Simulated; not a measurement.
# BaB2O5Cu, r2SCAN: a self-consistent calculation at fixed positions

Program: an electronic-structure code (development build), plane waves with its own PAW datasets. The cell is strained, with displaced atoms. It was generated, and needn't be a real material.

## Input

Lengths are in Å, energies in eV and positions fractional. Keys for the starting density, mixing and convergence are left out.

```yaml
crystal:
  lattice:
    - [3.220873, 4.558154, -0.001795]
    - [3.217357, -4.555666, 0.002154]
    - [0.421449, 0.001864, -3.920329]
  atoms:
    - { symbol: Ba, position: [0.020298, 0.015455, 0.989905] }
    - { symbol: B, position: [0.480251, 0.882685, 0.587487] }
    - { symbol: B, position: [0.125668, 0.499818, 0.397158] }
    - { symbol: O, position: [0.22541, 0.763803, 0.507881] }
    - { symbol: O, position: [0.516221, 0.064485, 0.755514] }
    - { symbol: O, position: [0.91827, 0.462805, 0.250312] }
    - { symbol: O, position: [0.681832, 0.769116, 0.510814] }
    - { symbol: O, position: [0.240528, 0.348535, 0.44808] }
    - { symbol: Cu, position: [0.588281, 0.390518, 0.511705] }
kpoints:
  mp_grid: { grid: [4, 4, 5], shift: [0.0, 0.5, 0.5] }
magnetization:
  spin_polarized: false
scf:
  occupations: { method: gaussian, width: 0.0533 }
  lower_state_search: "off"
hamiltonian:
  pseudopotentials: { kind: paw }
  xc: r2scan
basis:
  ecutwfc: 500
```

## Result

- Free energy: -15758.3916 eV per cell, -1750.9324 eV per atom (its zero depends on the PAW datasets)
- Energy extrapolated to zero smearing: -15758.3835 eV per cell
- Valence electrons: 65
- k-points at the start of the run: 40
- Spin: not polarised

Electrons near each atom are the smooth valence density's integral over a sphere (radii in Å: Ba 1.40, B 1.15, O 0.95, Cu 1.40). The spheres may overlap, only waves up to 11 Å⁻¹ are summed, and the values aren't ionic charges.

| Atom | Electrons |
|---|---|
| Ba 1 | 7.36 |
| B 2 | 5.61 |
| B 3 | 6.08 |
| O 4 | 5.98 |
| O 5 | 6.06 |
| O 6 | 5.96 |
| O 7 | 5.78 |
| O 8 | 6.06 |
| Cu 9 | 19.01 |

Long-wave Fourier components of the smooth valence density, as the integral over the cell of the density times exp(-iG·r), in electrons:

| h k l | d, Å | Re | Im |
|---|---|---|---|
| 1 0 0 | 5.240 | -10.3 | 3.79 |
| 0 1 0 | 5.237 | -9.45 | -7.00 |
| 1 -1 0 | 4.557 | 1.66 | -11.7 |
| 0 0 1 | 3.920 | -28.6 | 0.29 |
| 1 0 1 | 3.280 | 17.1 | -13.6 |
| 0 1 1 | 3.278 | 16.7 | 13.3 |
| 1 1 0 | 3.201 | 5.31 | 1.51 |
| 0 1 -1 | 3.015 | 17.3 | -7.62 |
| 1 0 -1 | 3.014 | 17.5 | 8.08 |
| 1 -1 1 | 2.973 | -0.70 | 7.72 |
| 1 -1 -1 | 2.971 | -4.93 | 8.75 |
| 2 -1 0 | 2.745 | 5.72 | 14.6 |
| 1 -2 0 | 2.744 | 6.33 | 12.7 |
| 1 1 1 | 2.620 | -10.3 | -1.68 |

This state isn't known to be the ground state.
